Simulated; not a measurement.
# Cs2MoCl6, PBE: a self-consistent calculation at fixed positions

Program: an electronic-structure code (development build), plane waves with its own PAW datasets. The cell is disordered. It was generated, and needn't be a real material.

## Input

Lengths are in Å, energies in eV and positions fractional. Keys for the starting density, mixing and convergence are left out.

```yaml
crystal:
  lattice:
    - [6.426781, -1.177468, -0.504107]
    - [1.003115, 7.042299, -0.567444]
    - [-0.738054, 0.265085, 6.451551]
  atoms:
    - { symbol: Cs, position: [0.643482, 0.937161, 0.231427] }
    - { symbol: Cs, position: [0.46466, 0.402258, 0.826615] }
    - { symbol: Mo, position: [0.06111, 0.996724, 0.716228] }
    - { symbol: Cl, position: [0.481098, 0.91028, 0.697358] }
    - { symbol: Cl, position: [0.162697, 0.210501, 0.351439] }
    - { symbol: Cl, position: [0.384681, 0.522922, 0.31934] }
    - { symbol: Cl, position: [0.9384, 0.642413, 0.857565] }
    - { symbol: Cl, position: [0.123645, 0.883837, 0.140284] }
    - { symbol: Cl, position: [0.991603, 0.312786, 0.988004] }
kpoints:
  mp_grid: { grid: [3, 3, 3], shift: [0.5, 0.0, 0.5] }
magnetization:
  spin_polarized: false
scf:
  occupations: { method: fermi_dirac }
  lower_state_search: "off"
hamiltonian:
  pseudopotentials: { kind: paw }
  xc: pbe
basis:
  ecutwfc: 420
```

## Result

- Free energy: -22777.0430 eV per cell, -2530.7826 eV per atom (its zero depends on the PAW datasets)
- Energy extrapolated to zero smearing: -22776.8450 eV per cell
- Valence electrons: 74
- k-points at the start of the run: 14
- Spin: not polarised

Electrons near each atom are the smooth valence density's integral over a sphere (radii in Å: Cs 1.40, Mo 1.40, Cl 1.28). The spheres may overlap, only waves up to 11 Å⁻¹ are summed, and the values aren't ionic charges.

| Atom | Electrons |
|---|---|
| Cs 1 | 6.69 |
| Cs 2 | 6.70 |
| Mo 3 | 11.96 |
| Cl 4 | 6.13 |
| Cl 5 | 6.07 |
| Cl 6 | 6.15 |
| Cl 7 | 6.11 |
| Cl 8 | 6.10 |
| Cl 9 | 6.12 |

Long-wave Fourier components of the smooth valence density, as the integral over the cell of the density times exp(-iG·r), in electrons:

| h k l | d, Å | Re | Im |
|---|---|---|---|
| 0 1 0 | 7.118 | 11.8 | 0.38 |
| 1 0 0 | 6.421 | 8.55 | -12.3 |
| 0 0 1 | 6.362 | 6.87 | 6.75 |
| 1 0 -1 | 5.044 | 9.38 | -1.55 |
| 0 1 -1 | 4.898 | -3.81 | -3.01 |
| 1 -1 0 | 4.878 | 13.8 | 1.55 |
| 1 1 0 | 4.665 | 4.25 | -3.96 |
| 0 1 1 | 4.603 | -6.63 | 4.07 |
| 1 1 -1 | 4.143 | -4.07 | -2.60 |
| 1 0 1 | 4.130 | 5.60 | 9.59 |
| 1 -1 -1 | 4.088 | -17.5 | -5.96 |
| 1 -1 1 | 3.685 | 5.96 | -2.25 |
| 0 2 0 | 3.559 | 11.9 | 10.7 |
| 1 1 1 | 3.469 | 2.69 | 4.45 |

This state isn't known to be the ground state.
